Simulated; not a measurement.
# Ag2Mg2Sb2, r2SCANh: a self-consistent calculation at fixed positions

Program: an electronic-structure code (development build), plane waves with its own PAW datasets. The cell is strained, with displaced atoms. It was generated, and needn't be a real material.

## Input

Lengths are in Å, energies in eV and positions fractional. Keys for the starting density, mixing and convergence are left out.

```yaml
crystal:
  lattice:
    - [-3.307133, 6.660597, 3.329484]
    - [3.347746, 0.005397, 3.359304]
    - [3.362188, 3.362348, -0.009045]
  atoms:
    - { symbol: Ag, position: [0.121695, 0.396262, 0.248098] }
    - { symbol: Ag, position: [0.651257, 0.849018, 0.217486] }
    - { symbol: Mg, position: [0.26794, 0.754611, 0.471391] }
    - { symbol: Mg, position: [0.737598, 0.250619, 0.556516] }
    - { symbol: Sb, position: [0.017421, 0.018972, 0.940838] }
    - { symbol: Sb, position: [0.502816, 0.486227, 0.952118] }
kpoints:
  mp_grid: { grid: [1, 3, 3], shift: [0, 0, 0] }
magnetization:
  spin_polarized: false
scf:
  occupations: { method: gaussian, width: 0.0628 }
hamiltonian:
  pseudopotentials: { kind: paw }
  xc: r2scanh
basis:
  ecutwfc: 500
```

## Result

The hybrid ran on the mesh above. Its free energy and density were then corrected to a 3×5×5 mesh, by adding the change that an r2SCAN run showed between the two meshes.

- Free energy: -32059.4214 eV per cell, -5343.2369 eV per atom (its zero depends on the PAW datasets)
- Valence electrons: 88
- k-points at the start of the run: 5
- Spin: not polarised

Electrons near each atom are the smooth valence density's integral over a sphere (radii in Å: Ag 1.40, Mg 1.40, Sb 1.40). The spheres may overlap, only waves up to 11 Å⁻¹ are summed, and the values aren't ionic charges.

| Atom | Electrons |
|---|---|
| Ag 1 | 18.15 |
| Ag 2 | 18.17 |
| Mg 3 | 8.68 |
| Mg 4 | 8.81 |
| Sb 5 | 13.12 |
| Sb 6 | 13.11 |

Long-wave Fourier components of the smooth valence density, as the integral over the cell of the density times exp(-iG·r), in electrons:

| h k l | d, Å | Re | Im |
|---|---|---|---|
| 1 0 0 | 7.684 | 0.67 | 0.94 |
| 1 0 1 | 4.054 | -2.74 | 0.15 |
| 0 1 0 | 4.051 | -3.07 | 0.84 |
| 0 1 1 | 4.046 | 8.92 | 3.91 |
| 0 0 1 | 3.887 | 8.49 | -20.7 |
| 1 1 1 | 3.873 | 3.84 | 36.4 |
| 1 -1 0 | 3.865 | 8.33 | 27.4 |
| 2 0 0 | 3.842 | 1.67 | -30.7 |
| 1 1 0 | 3.356 | 6.57 | -0.47 |
| 2 0 1 | 3.345 | 6.34 | 3.15 |
| 1 -1 -1 | 3.345 | 6.45 | -1.00 |
| 1 0 -1 | 3.080 | 1.71 | 3.03 |
| 2 1 1 | 3.070 | 0.68 | -3.88 |
| 2 -1 0 | 3.059 | -2.39 | 6.99 |

This state isn't known to be the ground state.
